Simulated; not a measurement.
# BrSe2Co2, PBEsol with spin-orbit coupling: a self-consistent calculation at fixed positions

Program: an electronic-structure code (development build), plane waves with its own PAW datasets. The cell is a known structure type with other elements put in, at an estimated volume. It was generated, and needn't be a real material.

## Input

Lengths are in Å, energies in eV and positions fractional. Keys for the starting density, mixing and convergence are left out.

```yaml
crystal:
  lattice:
    - [0.0, 3.849398, 0.0]
    - [3.849398, 0.0, 0.0]
    - [1.924699, 1.924699, -6.751617]
  atoms:
    - { symbol: Br, position: [0.0, 0.0, 0.0] }
    - { symbol: Se, position: [0.3537, 0.3537, 0.2926] }
    - { symbol: Se, position: [0.6463, 0.6463, 0.7074] }
    - { symbol: Co, position: [0.75, 0.25, 0.5] }
    - { symbol: Co, position: [0.25, 0.75, 0.5] }
kpoints:
  mp_grid: { grid: [5, 5, 3], shift: [0.0, 0.0, 0.5] }
magnetization:
  noncollinear: true
  spin_orbit: true
scf:
  occupations: { method: fermi_dirac }
hamiltonian:
  pseudopotentials: { kind: paw_fr }
  xc: pbesol
basis:
  ecutwfc: 420
```

## Result

- Free energy: -23772.9479 eV per cell, -4754.5896 eV per atom (its zero depends on the PAW datasets)
- Energy extrapolated to zero smearing: -23772.8941 eV per cell
- Valence electrons: 73
- k-points at the start of the run: 24
- Spin: spinor wavefunctions, with every site's spin moment under 0.01 μB

Electrons near each atom are the smooth valence density's integral over a sphere (radii in Å: Br 1.40, Se 1.40, Co 1.39). The spheres may overlap, only waves up to 11 Å⁻¹ are summed, and the values aren't ionic charges.

| Atom | Electrons |
|---|---|
| Br 1 | 5.95 |
| Se 2 | 15.00 |
| Se 3 | 15.00 |
| Co 4 | 16.77 |
| Co 5 | 16.77 |

Long-wave Fourier components of the smooth valence density, as its integral over the cell times exp(-iG·r), in electrons:

| h k l | d, Å | Re | Im |
|---|---|---|---|
| 0 0 1 | 6.752 | -33.5 | 0.00 |
| 0 1 0 | 3.702 | -10.7 | 0.00 |
| 0 1 1 | 3.702 | -10.7 | 0.00 |
| 1 0 0 | 3.702 | -10.7 | 0.00 |
| 1 0 1 | 3.702 | -10.7 | 0.00 |
| 0 0 2 | 3.376 | 10.2 | 0.00 |
| 0 1 2 | 2.925 | 22.4 | 0.00 |
| 0 1 -1 | 2.925 | 22.4 | 0.00 |
| 1 0 2 | 2.925 | 22.4 | 0.00 |
| 1 0 -1 | 2.925 | 22.4 | 0.00 |
| 1 1 1 | 2.722 | -1.28 | 0.00 |
| 1 -1 0 | 2.722 | -1.28 | 0.00 |
| 1 1 0 | 2.525 | 19.6 | 0.00 |
| 1 1 2 | 2.525 | 19.6 | 0.00 |

This state isn't known to be the ground state.
